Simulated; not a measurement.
# Ge2Ba2Ag4Se8, PBE: a self-consistent calculation at fixed positions

Program: an electronic-structure code (development build), plane waves with its own PAW datasets. The cell is a slab in vacuum. It was generated, and needn't be a real material.

## Input

Lengths are in Å, energies in eV and positions fractional. Keys for the starting density, mixing and convergence are left out.

```yaml
crystal:
  lattice:
    - [6.565572, 0.0, 0.0]
    - [-2.555221, -6.077058, 0.0]
    - [0.0, 0.0, 26.70106225]
  atoms:
    - { symbol: Ge, position: [0.221674, 0.721775, 0.40296521] }
    - { symbol: Ge, position: [0.809224, 0.127057, 0.61017867] }
    - { symbol: Ba, position: [0.912115, 0.044906, 0.3183394] }
    - { symbol: Ba, position: [0.556117, 0.472405, 0.51311536] }
    - { symbol: Ag, position: [0.550092, 0.406873, 0.35066121] }
    - { symbol: Ag, position: [0.174559, 0.786151, 0.55612912] }
    - { symbol: Ag, position: [0.943706, 0.031704, 0.47245991] }
    - { symbol: Ag, position: [0.548201, 0.493817, 0.67902741] }
    - { symbol: Se, position: [0.462164, 0.903953, 0.47966334] }
    - { symbol: Se, position: [0.052478, 0.309655, 0.68166061] }
    - { symbol: Se, position: [0.246824, 0.408196, 0.4188742] }
    - { symbol: Se, position: [0.801426, 0.766716, 0.61609613] }
    - { symbol: Se, position: [0.87364, 0.712648, 0.42850657] }
    - { symbol: Se, position: [0.42338, 0.116909, 0.63267917] }
    - { symbol: Se, position: [0.480092, 0.895535, 0.32323218] }
    - { symbol: Se, position: [0.024777, 0.360867, 0.54845506] }
kpoints:
  mp_grid: { grid: [3, 3, 1], shift: [0.5, 0.5, 0.0] }
magnetization:
  spin_polarized: false
scf:
  occupations: { method: fermi_dirac }
  lower_state_search: "off"
hamiltonian:
  pseudopotentials: { kind: paw }
  xc: pbe
efield:
  axis: 3
  dipole_correction: true
basis:
  ecutwfc: 420
```

## Result

- Free energy: -94607.8836 eV per cell, -5912.9927 eV per atom (its zero depends on the PAW datasets)
- Energy extrapolated to zero smearing: -94607.7197 eV per cell
- Valence electrons: 252
- k-points at the start of the run: 5
- Spin: not polarised

Electrons near each atom are the smooth valence density's integral over a sphere (radii in Å: Ge 1.40, Ba 1.40, Ag 1.40, Se 1.40). The spheres may overlap, only waves up to 11 Å⁻¹ are summed, and the values aren't ionic charges.

| Atom | Electrons |
|---|---|
| Ge 1 | 13.09 |
| Ge 2 | 13.00 |
| Ba 3 | 7.43 |
| Ba 4 | 7.36 |
| Ag 5 | 17.87 |
| Ag 6 | 17.93 |
| Ag 7 | 18.07 |
| Ag 8 | 17.91 |
| Se 9 | 14.97 |
| Se 10 | 14.80 |
| Se 11 | 15.21 |
| Se 12 | 15.02 |
| Se 13 | 15.22 |
| Se 14 | 14.84 |
| Se 15 | 15.02 |
| Se 16 | 15.08 |

Long-wave Fourier components of the smooth valence density, as its integral over the cell times exp(-iG·r), in electrons:

| h k l | d, Å | Re | Im |
|---|---|---|---|
| 0 0 1 | 26.701 | -187 | 8.60 |
| 0 0 2 | 13.351 | 51.1 | -7.41 |
| 0 0 3 | 8.900 | 43.1 | -3.58 |
| 0 0 4 | 6.675 | -44.0 | 15.1 |
| 0 1 0 | 6.077 | 1.26 | 6.65 |
| 1 0 0 | 6.052 | -1.16 | -2.60 |
| 0 1 1 | 5.926 | 16.4 | -21.7 |
| 0 1 -1 | 5.926 | -27.5 | -4.94 |
| 1 0 1 | 5.903 | -19.6 | 20.6 |
| 1 0 -1 | 5.903 | -1.49 | -8.60 |
| 0 1 2 | 5.531 | -9.46 | 19.1 |
| 0 1 -2 | 5.531 | 37.2 | 29.2 |
| 1 0 2 | 5.512 | 48.4 | -28.5 |
| 1 0 -2 | 5.512 | 16.8 | 3.70 |

This state isn't known to be the ground state.
